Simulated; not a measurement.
# Sn3Br, a composed functional: a self-consistent calculation at fixed positions

Program: an electronic-structure code (development build), plane waves with its own PAW datasets. The cell is a known structure type with other elements put in, then strained and with its atoms displaced. It was generated, and needn't be a real material.

## Input

Lengths are in Å, energies in eV and positions fractional. Keys for the starting density, mixing and convergence are left out.

```yaml
crystal:
  lattice:
    - [4.770494, -0.070365, 0.015658]
    - [-0.070365, 4.728196, -0.004619]
    - [0.015658, -0.004619, 4.767866]
  atoms:
    - { symbol: Sn, position: [0.038898, 0.533781, 0.50386] }
    - { symbol: Sn, position: [0.554797, 0.037244, 0.508884] }
    - { symbol: Sn, position: [0.513498, 0.456769, 0.9707] }
    - { symbol: Br, position: [0.950228, 0.981922, 0.043162] }
kpoints:
  mp_grid: { grid: [4, 4, 4], shift: [0.0, 0.5, 0.5] }
magnetization:
  spin_polarized: false
scf:
  occupations: { method: fermi_dirac }
  lower_state_search: "off"
hamiltonian:
  pseudopotentials: { kind: paw }
  xc: { exchange: { rpw86: 0.26, pbe: 0.74 }, correlation: lda }
basis:
  ecutwfc: 420
```

## Result

- Free energy: -21112.5185 eV per cell, -5278.1296 eV per atom (its zero depends on the PAW datasets)
- Energy extrapolated to zero smearing: -21112.4677 eV per cell
- Valence electrons: 49
- k-points at the start of the run: 32
- Spin: not polarised

Electrons near each atom are the smooth valence density's integral over a sphere (radii in Å: Sn 1.40, Br 1.40). The spheres may overlap, only waves up to 11 Å⁻¹ are summed, and the values aren't ionic charges.

| Atom | Electrons |
|---|---|
| Sn 1 | 12.15 |
| Sn 2 | 12.19 |
| Sn 3 | 12.18 |
| Br 4 | 6.12 |

Long-wave Fourier components of the smooth valence density, as its integral over the cell times exp(-iG·r), in electrons:

| h k l | d, Å | Re | Im |
|---|---|---|---|
| 1 0 0 | 4.769 | -5.93 | 3.48 |
| 0 0 1 | 4.768 | -6.38 | 1.56 |
| 0 1 0 | 4.727 | -5.71 | -2.59 |
| 1 -1 0 | 3.408 | -5.98 | -1.18 |
| 1 0 1 | 3.383 | -5.74 | -1.87 |
| 1 0 -1 | 3.361 | -5.77 | 3.68 |
| 0 1 -1 | 3.360 | -5.62 | 0.44 |
| 0 1 1 | 3.354 | -4.38 | -4.01 |
| 1 1 0 | 3.308 | -3.45 | 11.8 |
| 1 -1 1 | 2.780 | 25.1 | -3.19 |
| 1 -1 -1 | 2.765 | 23.8 | -3.23 |
| 1 1 1 | 2.722 | 21.9 | -4.78 |
| 1 1 -1 | 2.714 | 22.5 | -5.27 |
| 2 0 0 | 2.384 | 18.4 | -7.26 |

This state isn't known to be the ground state.
